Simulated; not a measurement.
# Ti8O23Ba8, PBE +U: a self-consistent calculation at fixed positions

Program: an electronic-structure code (development build), plane waves with its own PAW datasets. The cell is a crystal's, with a point defect. It was generated, and needn't be a real material.

## Input

Lengths are in Å, energies in eV and positions fractional. Keys for the starting density, mixing and convergence are left out.

```yaml
crystal:
  lattice:
    - [7.98449939, 0.0, 0.0]
    - [0.0, 7.98449939, 0.0]
    - [0.0, 0.0, 7.98449939]
  atoms:
    - { symbol: Ti, position: [0.0, 0.0, 0.0] }
    - { symbol: Ti, position: [0.0, 0.0, 0.5] }
    - { symbol: Ti, position: [0.0, 0.5, 0.0] }
    - { symbol: Ti, position: [0.0, 0.5, 0.5] }
    - { symbol: Ti, position: [0.5, 0.0, 0.0] }
    - { symbol: Ti, position: [0.5, 0.0, 0.5] }
    - { symbol: Ti, position: [0.5, 0.5, 0.011734312] }
    - { symbol: Ti, position: [0.5, 0.5, 0.488265688], spin: 1.0 }
    - { symbol: O, position: [0.25, 0.0, 0.0] }
    - { symbol: O, position: [0.25, 0.0, 0.5] }
    - { symbol: O, position: [0.25, 0.5, 0.0] }
    - { symbol: O, position: [0.236297439, 0.5, 0.500643161] }
    - { symbol: O, position: [0.75, 0.0, 0.0] }
    - { symbol: O, position: [0.75, 0.0, 0.5] }
    - { symbol: O, position: [0.75, 0.5, 0.0] }
    - { symbol: O, position: [0.763702561, 0.5, 0.500643161] }
    - { symbol: O, position: [0.0, 0.25, 0.0] }
    - { symbol: O, position: [0.0, 0.25, 0.5] }
    - { symbol: O, position: [0.0, 0.75, 0.0] }
    - { symbol: O, position: [0.0, 0.75, 0.5] }
    - { symbol: O, position: [0.5, 0.25, 0.0] }
    - { symbol: O, position: [0.5, 0.236297439, 0.500643161] }
    - { symbol: O, position: [0.5, 0.75, 0.0] }
    - { symbol: O, position: [0.5, 0.763702561, 0.500643161] }
    - { symbol: O, position: [0.0, 0.0, 0.25] }
    - { symbol: O, position: [0.0, 0.0, 0.75] }
    - { symbol: O, position: [0.0, 0.5, 0.25] }
    - { symbol: O, position: [0.0, 0.5, 0.75] }
    - { symbol: O, position: [0.5, 0.0, 0.25] }
    - { symbol: O, position: [0.5, 0.0, 0.75] }
    - { symbol: O, position: [0.5, 0.5, 0.236282353] }
    - { symbol: Ba, position: [0.25, 0.25, 0.25] }
    - { symbol: Ba, position: [0.25, 0.25, 0.75] }
    - { symbol: Ba, position: [0.25, 0.75, 0.25] }
    - { symbol: Ba, position: [0.25, 0.75, 0.75] }
    - { symbol: Ba, position: [0.75, 0.25, 0.25] }
    - { symbol: Ba, position: [0.75, 0.25, 0.75] }
    - { symbol: Ba, position: [0.75, 0.75, 0.25] }
    - { symbol: Ba, position: [0.75, 0.75, 0.75] }
kpoints:
  mp_grid: { grid: [3, 3, 3], shift: [0.5, 0.5, 0.5] }
magnetization:
  spin_polarized: true
scf:
  occupations: { method: gaussian, width: 0.025 }
hamiltonian:
  pseudopotentials: { kind: paw }
  xc: pbe
  hubbard:
    projectors: all-electron-ortho-atomic
    sites: [{ species: Ti, l: d, u_eff: 5.55 }]
basis:
  ecutwfc: 420
total_charge: 1
```

## Result

- Free energy: -80680.1260 eV per cell, -2068.7212 eV per atom (its zero depends on the PAW datasets)
- Energy extrapolated to zero smearing: -80680.1260 eV per cell
- Valence electrons: 313
- k-points at the start of the run: 14 (the crystal's symmetry wasn't imposed)
- Spin: collinear

Electrons near each atom are the smooth valence density's integral over a sphere (radii in Å: Ti 1.40, O 0.95, Ba 1.40). The spheres may overlap, only waves up to 11 Å⁻¹ are summed, and the values aren't ionic charges. The spin moments are the program's own, from other spheres that don't overlap.

| Atom | Electrons | Spin moment, μB |
|---|---|---|
| Ti 1 | 11.57 | 0.00 |
| Ti 2 | 11.57 | 0.00 |
| Ti 3 | 11.57 | 0.00 |
| Ti 4 | 11.92 | 0.00 |
| Ti 5 | 11.57 | 0.00 |
| Ti 6 | 11.92 | 0.00 |
| Ti 7 | 11.76 | 0.01 |
| Ti 8 | 11.02 | 0.71 |
| O 9 | 5.73 | 0.00 |
| O 10 | 5.74 | 0.00 |
| O 11 | 5.73 | 0.00 |
| O 12 | 5.75 | -0.01 |
| O 13 | 5.73 | 0.00 |
| O 14 | 5.74 | 0.00 |
| O 15 | 5.73 | 0.00 |
| O 16 | 5.75 | -0.01 |
| O 17 | 5.73 | 0.00 |
| O 18 | 5.74 | 0.00 |
| O 19 | 5.73 | 0.00 |
| O 20 | 5.74 | 0.00 |
| O 21 | 5.73 | 0.00 |
| O 22 | 5.75 | -0.01 |
| O 23 | 5.73 | 0.00 |
| O 24 | 5.75 | -0.01 |
| O 25 | 5.73 | 0.00 |
| O 26 | 5.73 | 0.00 |
| O 27 | 5.74 | 0.00 |
| O 28 | 5.74 | 0.00 |
| O 29 | 5.74 | 0.00 |
| O 30 | 5.74 | 0.00 |
| O 31 | 5.79 | -0.01 |
| Ba 32 | 7.45 | 0.00 |
| Ba 33 | 7.44 | 0.00 |
| Ba 34 | 7.45 | 0.00 |
| Ba 35 | 7.44 | 0.00 |
| Ba 36 | 7.45 | 0.00 |
| Ba 37 | 7.44 | 0.00 |
| Ba 38 | 7.45 | 0.00 |
| Ba 39 | 7.44 | 0.00 |

Long-wave Fourier components of the smooth valence density, as its integral over the cell times exp(-iG·r), in electrons:

| h k l | d, Å | Re | Im |
|---|---|---|---|
| 0 0 1 | 7.984 | 0.39 | -7.49 |
| 0 1 0 | 7.984 | 7.06 | 0.00 |
| 1 0 0 | 7.984 | 7.06 | 0.00 |
| 0 1 1 | 5.646 | -1.42 | 7.19 |
| 0 1 -1 | 5.646 | -1.42 | -7.19 |
| 1 0 1 | 5.646 | -1.42 | 7.19 |
| 1 0 -1 | 5.646 | -1.42 | -7.19 |
| 1 1 0 | 5.646 | -7.81 | 0.00 |
| 1 -1 0 | 5.646 | -7.84 | 0.00 |
| 1 1 1 | 4.610 | 2.31 | -6.98 |
| 1 1 -1 | 4.610 | 2.31 | 6.98 |
| 1 -1 1 | 4.610 | 2.34 | -6.98 |
| 1 -1 -1 | 4.610 | 2.34 | 6.98 |
| 0 0 2 | 3.992 | 73.0 | -1.07 |

This state isn't known to be the ground state.
